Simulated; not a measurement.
# GeBr2, a composed functional: a self-consistent calculation at fixed positions

Program: an electronic-structure code (development build), plane waves with its own PAW datasets. The cell is a known structure type with other elements put in, at an estimated volume, with no exact symmetry. It was generated, and needn't be a real material.

## Input

Lengths are in Å, energies in eV and positions fractional. Keys for the starting density, mixing and convergence are left out.

```yaml
crystal:
  lattice:
    - [3.82510816, 0.0895465, -0.04830436]
    - [-1.83500396, 3.26408511, 0.10992871]
    - [-0.07936527, 0.16273788, 5.97836775]
  atoms:
    - { symbol: Ge, position: [0.051958, 0.959917, 0.995356] }
    - { symbol: Br, position: [0.265134, 0.647123, 0.214255] }
    - { symbol: Br, position: [0.625468, 0.399961, 0.789953] }
kpoints:
  mp_grid: { grid: [5, 5, 3], shift: [0.0, 0.5, 0.5] }
magnetization:
  spin_polarized: false
scf:
  occupations: { method: fermi_dirac }
  lower_state_search: "off"
hamiltonian:
  pseudopotentials: { kind: paw }
  xc: { exchange: { slater: 0.16, pbe: 0.84 }, correlation: lyp }
basis:
  ecutwfc: 420
```

## Result

- Free energy: -9800.4140 eV per cell, -3266.8047 eV per atom (its zero depends on the PAW datasets)
- Energy extrapolated to zero smearing: -9800.4132 eV per cell
- Valence electrons: 28
- k-points at the start of the run: 38
- Spin: not polarised

Electrons near each atom are the smooth valence density's integral over a sphere (radii in Å: Ge 1.40, Br 1.40). The spheres may overlap, only waves up to 11 Å⁻¹ are summed, and the values aren't ionic charges.

| Atom | Electrons |
|---|---|
| Ge 1 | 13.41 |
| Br 2 | 6.39 |
| Br 3 | 6.28 |

Long-wave Fourier components of the smooth valence density, as its integral over the cell times exp(-iG·r), in electrons:

| h k l | d, Å | Re | Im |
|---|---|---|---|
| 0 0 1 | 5.971 | 15.0 | 0.34 |
| 1 0 0 | 3.378 | 6.94 | -4.19 |
| 0 1 0 | 3.303 | 5.11 | 3.18 |
| 1 -1 0 | 3.241 | 6.48 | -6.37 |
| 0 0 2 | 2.985 | 4.63 | 0.68 |
| 0 1 1 | 2.958 | 12.1 | 2.11 |
| 1 0 1 | 2.944 | 4.03 | -4.55 |
| 1 0 -1 | 2.936 | 13.0 | -1.73 |
| 1 -1 -1 | 2.910 | 3.18 | -7.96 |
| 0 1 -1 | 2.826 | 4.78 | 2.64 |
| 1 -1 1 | 2.790 | 11.6 | -2.74 |
| 0 1 2 | 2.277 | 10.5 | 1.97 |
| 1 -1 -2 | 2.253 | 6.13 | -4.99 |
| 1 0 2 | 2.240 | 7.57 | -2.14 |

This state isn't known to be the ground state.
